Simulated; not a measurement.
# Si16C15, r2SCAN: a self-consistent calculation at fixed positions

Program: an electronic-structure code (development build), plane waves with its own PAW datasets. The cell is a crystal's, with a point defect. It was generated, and needn't be a real material.

## Input

Lengths are in Å, energies in eV and positions fractional. Keys for the starting density, mixing and convergence are left out.

```yaml
crystal:
  lattice:
    - [6.18064056, 0.0, 0.0]
    - [-3.09032028, 5.35259174, 0.0]
    - [0.0, 0.0, 9.98173451]
  atoms:
    - { symbol: Si, position: [0.166666667, 0.833333333, 0.0] }
    - { symbol: Si, position: [0.166666667, 0.833333333, 0.5] }
    - { symbol: Si, position: [0.166666667, 0.333333333, 0.0], spin: 0.25 }
    - { symbol: Si, position: [0.166666667, 0.333333333, 0.5] }
    - { symbol: Si, position: [0.666666667, 0.833333333, 0.0], spin: 0.25 }
    - { symbol: Si, position: [0.666666667, 0.833333333, 0.5] }
    - { symbol: Si, position: [0.666666667, 0.333333333, 0.0], spin: 0.25 }
    - { symbol: Si, position: [0.666666667, 0.333333333, 0.5] }
    - { symbol: Si, position: [0.333333333, 0.666666667, 0.25] }
    - { symbol: Si, position: [0.333333333, 0.666666667, 0.75] }
    - { symbol: Si, position: [0.333333333, 0.166666667, 0.25] }
    - { symbol: Si, position: [0.333333333, 0.166666667, 0.75] }
    - { symbol: Si, position: [0.833333333, 0.666666667, 0.25] }
    - { symbol: Si, position: [0.833333333, 0.666666667, 0.75] }
    - { symbol: Si, position: [0.833333333, 0.166666667, 0.25] }
    - { symbol: Si, position: [0.833333333, 0.166666667, 0.75], spin: 0.25 }
    - { symbol: C, position: [0.166666667, 0.833333333, 0.1895] }
    - { symbol: C, position: [0.166666667, 0.833333333, 0.6895] }
    - { symbol: C, position: [0.166666667, 0.333333333, 0.1895] }
    - { symbol: C, position: [0.166666667, 0.333333333, 0.6895] }
    - { symbol: C, position: [0.666666667, 0.833333333, 0.1895] }
    - { symbol: C, position: [0.666666667, 0.833333333, 0.6895] }
    - { symbol: C, position: [0.666666667, 0.333333333, 0.1895] }
    - { symbol: C, position: [0.666666667, 0.333333333, 0.6895] }
    - { symbol: C, position: [0.333333333, 0.666666667, 0.4395] }
    - { symbol: C, position: [0.333333333, 0.666666667, 0.9395] }
    - { symbol: C, position: [0.333333333, 0.166666667, 0.4395] }
    - { symbol: C, position: [0.333333333, 0.166666667, 0.9395] }
    - { symbol: C, position: [0.833333333, 0.666666667, 0.4395] }
    - { symbol: C, position: [0.833333333, 0.666666667, 0.9395] }
    - { symbol: C, position: [0.833333333, 0.166666667, 0.4395] }
kpoints:
  mp_grid: { grid: [4, 4, 2], shift: [0.0, 0.0, 0.0] }
magnetization:
  spin_polarized: true
scf:
  occupations: { method: fermi_dirac }
hamiltonian:
  pseudopotentials: { kind: paw }
  xc: r2scan
basis:
  ecutwfc: 500
total_charge: 1
```

## Result

- Free energy: -14015.6695 eV per cell, -452.1184 eV per atom (its zero depends on the PAW datasets)
- Energy extrapolated to zero smearing: -14015.6492 eV per cell
- Valence electrons: 123
- k-points at the start of the run: 8
- Spin: collinear, with every site's spin moment under 0.01 μB

Electrons near each atom are the smooth valence density's integral over a sphere (radii in Å: Si 1.40, C 1.06). The spheres may overlap, only waves up to 11 Å⁻¹ are summed, and the values aren't ionic charges.

| Atom | Electrons |
|---|---|
| Si 1 | 4.50 |
| Si 2 | 4.50 |
| Si 3 | 4.06 |
| Si 4 | 4.49 |
| Si 5 | 4.06 |
| Si 6 | 4.49 |
| Si 7 | 4.06 |
| Si 8 | 4.49 |
| Si 9 | 4.49 |
| Si 10 | 4.50 |
| Si 11 | 4.49 |
| Si 12 | 4.50 |
| Si 13 | 4.49 |
| Si 14 | 4.50 |
| Si 15 | 4.50 |
| Si 16 | 4.02 |
| C 17 | 4.28 |
| C 18 | 4.28 |
| C 19 | 4.26 |
| C 20 | 4.27 |
| C 21 | 4.26 |
| C 22 | 4.27 |
| C 23 | 4.26 |
| C 24 | 4.27 |
| C 25 | 4.28 |
| C 26 | 4.25 |
| C 27 | 4.28 |
| C 28 | 4.25 |
| C 29 | 4.28 |
| C 30 | 4.25 |
| C 31 | 4.29 |

Long-wave Fourier components of the smooth valence density, as its integral over the cell times exp(-iG·r), in electrons:

| h k l | d, Å | Re | Im |
|---|---|---|---|
| 0 0 1 | 9.982 | -3.62 | -1.46 |
| 1 0 0 | 5.353 | -1.73 | -3.07 |
| 1 -1 0 | 5.353 | 1.73 | -3.07 |
| 0 1 0 | 5.353 | -1.73 | 3.07 |
| 0 0 2 | 4.991 | -2.44 | -2.32 |
| 1 0 1 | 4.717 | -0.47 | -3.33 |
| 1 0 -1 | 4.717 | -2.67 | -2.07 |
| 1 -1 1 | 4.717 | 2.67 | -2.07 |
| 1 -1 -1 | 4.717 | 0.47 | -3.33 |
| 0 1 1 | 4.717 | -2.67 | 2.07 |
| 0 1 -1 | 4.717 | -0.47 | 3.33 |
| 1 0 2 | 3.650 | 0.67 | -2.82 |
| 1 0 -2 | 3.650 | -2.77 | -0.76 |
| 1 -1 2 | 3.650 | 2.77 | -0.76 |

This state isn't known to be the ground state.
